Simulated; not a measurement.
# Se, PBE: a self-consistent calculation at fixed positions

Program: an electronic-structure code (development build), plane waves with its own PAW datasets. The system is an isolated atom, molecule or cluster in a periodic box.

## Input

Lengths are in Å, energies in eV and positions fractional. Keys for the starting density, mixing and convergence are left out.

```yaml
crystal:
  lattice:
    - [8.770346, 0.0, 0.0]
    - [0.0, 5.651332, 0.0]
    - [0.0, 0.0, 9.414708]
  atoms:
    - { symbol: Se, position: [0.725198, 0.991414, 0.887869] }
kpoints:
  mp_grid: { grid: [1, 1, 1], shift: [0.0, 0.0, 0.0] }
magnetization:
  spin_polarized: false
scf:
  occupations: { method: fermi_dirac }
  lower_state_search: "off"
hamiltonian:
  pseudopotentials: { kind: paw }
  xc: pbe
basis:
  ecutwfc: 420
```

## Result

- Free energy: -5465.8913 eV per cell, -5465.8913 eV per atom (its zero depends on the PAW datasets)
- Energy extrapolated to zero smearing: -5465.7010 eV per cell
- Valence electrons: 16
- k-points at the start of the run: 1
- Spin: not polarised

Electrons near each atom are the smooth valence density's integral over a sphere (radii in Å: Se 1.40). The spheres may overlap, only waves up to 11 Å⁻¹ are summed, and the values aren't ionic charges.

| Atom | Electrons |
|---|---|
| Se 1 | 14.46 |

Long-wave Fourier components of the smooth valence density, as its integral over the cell times exp(-iG·r), in electrons:

| h k l | d, Å | Re | Im |
|---|---|---|---|
| 0 0 1 | 9.415 | 11.6 | 9.86 |
| 1 0 0 | 8.770 | -2.34 | 14.9 |
| 1 0 1 | 6.417 | -10.9 | 9.41 |
| 1 0 -1 | 6.417 | 7.52 | 12.3 |
| 0 1 0 | 5.651 | 14.1 | 0.76 |
| 0 1 1 | 4.845 | 9.79 | 9.27 |
| 0 1 -1 | 4.845 | 10.7 | -8.17 |
| 1 1 0 | 4.750 | -2.79 | 13.1 |
| 1 -1 0 | 4.750 | -1.36 | 13.3 |
| 0 0 2 | 4.707 | 2.14 | 13.1 |
| 2 0 0 | 4.385 | -12.3 | -3.98 |
| 1 1 1 | 4.241 | -10.2 | 7.85 |
| 1 1 -1 | 4.241 | 6.11 | 11.3 |
| 1 -1 1 | 4.241 | -9.28 | 8.90 |

This state isn't known to be the ground state.
